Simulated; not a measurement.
# Te2La4O4, r2SCAN with spin-orbit coupling: a self-consistent calculation at fixed positions

Program: an electronic-structure code (development build), plane waves with its own PAW datasets. The cell is a crystal's, with a point defect. It was generated, and needn't be a real material.

## Input

Lengths are in Å, energies in eV and positions fractional. Keys for the starting density, mixing and convergence are left out.

```yaml
crystal:
  lattice:
    - [-2.097422, 2.091741, 6.75366]
    - [4.252069, 0.017276, 0.012562]
    - [0.034551, 8.44428, -0.013447]
  atoms:
    - { symbol: Te, position: [0.682725, 0.325601, 0.327398] }
    - { symbol: La, position: [0.680488, 0.345808, 0.828443] }
    - { symbol: La, position: [0.299772, 0.658527, 0.173395] }
    - { symbol: La, position: [0.303652, 0.656193, 0.672471] }
    - { symbol: O, position: [0.497589, 0.232206, 0.619379] }
    - { symbol: O, position: [0.500175, 0.250857, 0.126435] }
    - { symbol: O, position: [0.508783, 0.748686, 0.862942] }
    - { symbol: O, position: [0.502077, 0.748595, 0.380501] }
    - { symbol: Te, position: [0.000606, 0.008942, 0.999022] }
    - { symbol: La, position: [0.006161, 0.024243, 0.496689] }
kpoints:
  mp_grid: { grid: [3, 5, 3], shift: [0.5, 0.5, 0.5] }
magnetization:
  noncollinear: true
  spin_orbit: true
scf:
  occupations: { method: fermi_dirac }
hamiltonian:
  pseudopotentials: { kind: paw_fr }
  xc: r2scan
basis:
  ecutwfc: 500
```

## Result

- Free energy: -41252.2781 eV per cell, -4125.2278 eV per atom (its zero depends on the PAW datasets)
- Energy extrapolated to zero smearing: -41252.1600 eV per cell
- Valence electrons: 100
- k-points at the start of the run: 23
- Spin: spinor wavefunctions, with every site's spin moment under 0.01 μB

Electrons near each atom are the smooth valence density's integral over a sphere (radii in Å: Te 1.40, La 1.40, O 0.95). The spheres may overlap, only waves up to 11 Å⁻¹ are summed, and the values aren't ionic charges.

| Atom | Electrons |
|---|---|
| Te 1 | 13.78 |
| La 2 | 8.18 |
| La 3 | 8.12 |
| La 4 | 8.18 |
| O 5 | 5.62 |
| O 6 | 5.62 |
| O 7 | 5.67 |
| O 8 | 5.56 |
| Te 9 | 14.11 |
| La 10 | 8.24 |

Long-wave Fourier components of the smooth valence density, as the integral over the cell of the density times exp(-iG·r), in electrons:

| h k l | d, Å | Re | Im |
|---|---|---|---|
| 0 0 1 | 8.068 | 2.36 | -4.62 |
| 1 0 0 | 6.763 | -15.1 | 4.26 |
| 1 0 1 | 6.154 | 11.6 | -0.44 |
| 1 0 -1 | 4.562 | 2.83 | -3.42 |
| 0 1 0 | 4.063 | 2.54 | -6.68 |
| 1 -1 0 | 4.049 | -0.27 | -3.44 |
| 0 0 2 | 4.034 | 1.06 | 5.04 |
| 1 0 2 | 4.027 | 1.16 | -5.19 |
| 0 1 1 | 3.775 | 1.36 | 4.29 |
| 1 -1 1 | 3.745 | 4.32 | 4.85 |
| 2 0 1 | 3.510 | 3.29 | 5.33 |
| 1 -1 -1 | 3.505 | 12.3 | -2.02 |
| 0 1 -1 | 3.499 | 11.6 | 0.23 |
| 2 0 0 | 3.382 | 17.5 | -6.31 |

A later search on this cell and these settings reached a state 17 meV per atom lower, so the state above isn't the ground state.
